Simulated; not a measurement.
# Te4SeSY2, PBE: a self-consistent calculation at fixed positions

Program: an electronic-structure code (development build), plane waves with its own PAW datasets. The cell is a crystal's, with a point defect. It was generated, and needn't be a real material.

## Input

Lengths are in Å, energies in eV and positions fractional. Keys for the starting density, mixing and convergence are left out.

```yaml
crystal:
  lattice:
    - [4.267833, 0.045855, -0.0715]
    - [1.998336, -12.626522, 0.19837]
    - [0.071699, 0.079403, -4.166337]
  atoms:
    - { symbol: Te, position: [0.918665, 0.163543, 0.733938] }
    - { symbol: Te, position: [0.995856, 0.884344, 0.274341] }
    - { symbol: Te, position: [0.537199, 0.866273, 0.843547] }
    - { symbol: Te, position: [0.482042, 0.114661, 0.199484] }
    - { symbol: Se, position: [0.329637, 0.385563, 0.751928] }
    - { symbol: S, position: [0.642899, 0.589754, 0.187734] }
    - { symbol: "Y", position: [0.178316, 0.643539, 0.737384] }
    - { symbol: "Y", position: [0.724848, 0.348626, 0.235986] }
kpoints:
  mp_grid: { grid: [4, 2, 4], shift: [0.5, 0.0, 0.5] }
magnetization:
  spin_polarized: false
scf:
  occupations: { method: fermi_dirac }
  lower_state_search: "off"
hamiltonian:
  pseudopotentials: { kind: paw }
  xc: pbe
basis:
  ecutwfc: 420
```

## Result

- Free energy: -41994.8854 eV per cell, -5249.3607 eV per atom (its zero depends on the PAW datasets)
- Energy extrapolated to zero smearing: -41994.8535 eV per cell
- Valence electrons: 108
- k-points at the start of the run: 16
- Spin: not polarised

Electrons near each atom are the smooth valence density's integral over a sphere (radii in Å: Te 1.40, Se 1.40, S 1.32, Y 1.40). The spheres may overlap, only waves up to 11 Å⁻¹ are summed, and the values aren't ionic charges.

| Atom | Electrons |
|---|---|
| Te 1 | 14.13 |
| Te 2 | 14.11 |
| Te 3 | 14.13 |
| Te 4 | 14.07 |
| Se 5 | 15.15 |
| S 6 | 5.26 |
| Y 7 | 8.61 |
| Y 8 | 8.85 |

Long-wave Fourier components of the smooth valence density, as its integral over the cell times exp(-iG·r), in electrons:

| h k l | d, Å | Re | Im |
|---|---|---|---|
| 0 1 0 | 12.641 | 12.3 | -9.19 |
| 0 2 0 | 6.320 | -5.44 | 11.2 |
| 1 0 0 | 4.220 | -8.13 | -0.04 |
| 0 3 0 | 4.214 | -14.0 | 0.15 |
| 1 1 0 | 4.192 | 6.64 | 14.1 |
| 0 0 1 | 4.162 | 9.01 | 7.91 |
| 0 1 -1 | 3.998 | 1.07 | 13.2 |
| 0 1 1 | 3.911 | 6.13 | -9.17 |
| 1 -1 0 | 3.837 | 0.34 | 5.40 |
| 1 2 0 | 3.775 | -3.14 | -8.90 |
| 0 2 -1 | 3.537 | 2.77 | 9.35 |
| 0 2 1 | 3.419 | -1.63 | -5.50 |
| 1 -2 0 | 3.294 | -7.52 | 0.96 |
| 1 3 0 | 3.228 | -12.2 | 3.49 |

This state isn't known to be the ground state.
